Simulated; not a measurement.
# HfCo2Br, PBE: a self-consistent calculation at fixed positions

Program: an electronic-structure code (development build), plane waves with its own PAW datasets. The cell is a known structure type with other elements put in, at an estimated volume, with no exact symmetry. It was generated, and needn't be a real material.

## Input

Lengths are in Å, energies in eV and positions fractional. Keys for the starting density, mixing and convergence are left out.

```yaml
crystal:
  lattice:
    - [0.002818, 3.160666, 3.18822]
    - [3.163871, -0.001985, 3.193023]
    - [3.150133, 3.15173, 0.011753]
  atoms:
    - { symbol: Hf, position: [0.026208, 0.97637, 0.987578] }
    - { symbol: Co, position: [0.242955, 0.254597, 0.26152], spin: 2.64, spin_axis: [0.0, 0.0, 1.0] }
    - { symbol: Co, position: [0.758616, 0.775964, 0.724164], spin: 2.64, spin_axis: [0.86603, 0.0, -0.5] }
    - { symbol: Br, position: [0.474433, 0.541819, 0.529475] }
kpoints:
  mp_grid: { grid: [5, 5, 5], shift: [0.5, 0.5, 0.0] }
magnetization:
  noncollinear: true
  spin_orbit: false
scf:
  occupations: { method: fermi_dirac }
hamiltonian:
  pseudopotentials: { kind: paw }
  xc: pbe
basis:
  ecutwfc: 420
```

## Result

The moments were held by a constraint that the input above leaves out: spin_locking {"lock_directions": true}.

- Free energy: -28754.6414 eV per cell, -7188.6604 eV per atom (its zero depends on the PAW datasets)
- Energy extrapolated to zero smearing: -28754.5557 eV per cell
- Valence electrons: 67
- k-points at the start of the run: 63
- Spin: spinor wavefunctions
- Total spin moment of the cell: about (0.3, 0.0, 0.2) μB

Electrons near each atom are the smooth valence density's integral over a sphere (radii in Å: Hf 1.40, Co 1.39, Br 1.40). The spheres may overlap, only waves up to 11 Å⁻¹ are summed, and the values aren't ionic charges. The spin moments are the program's own, under a smooth weight round each atom that overlaps its neighbours', so an atom can show some of a neighbour's spin and they needn't add up to the total.

| Atom | Electrons | Spin moment (x, y, z), μB |
|---|---|---|
| Hf 1 | 24.06 | -0.02, 0.00, -0.02 |
| Co 2 | 16.67 | 0.00, 0.00, 0.42 |
| Co 3 | 16.68 | 0.31, 0.00, -0.18 |
| Br 4 | 6.18 | 0.00, 0.00, 0.00 |

Long-wave Fourier components of the smooth valence density, as its integral over the cell times exp(-iG·r), in electrons:

| h k l | d, Å | Re | Im |
|---|---|---|---|
| 0 1 0 | 3.663 | 17.5 | 3.67 |
| 1 1 1 | 3.660 | 15.9 | 2.25 |
| 1 0 0 | 3.656 | 16.9 | -3.79 |
| 0 0 1 | 3.642 | 12.5 | 2.04 |
| 1 1 0 | 3.185 | -4.66 | 2.02 |
| 1 0 1 | 3.157 | -4.97 | -2.68 |
| 0 1 1 | 3.155 | -5.70 | 4.11 |
| 1 2 1 | 2.247 | 35.3 | -0.97 |
| 2 1 1 | 2.245 | 35.9 | -2.85 |
| 0 1 -1 | 2.240 | 35.4 | -2.04 |
| 1 -1 0 | 2.236 | 35.1 | -1.79 |
| 1 0 -1 | 2.236 | 35.1 | -3.90 |
| 1 1 2 | 2.228 | 35.3 | 1.12 |
| 2 2 1 | 1.921 | 13.0 | 0.43 |
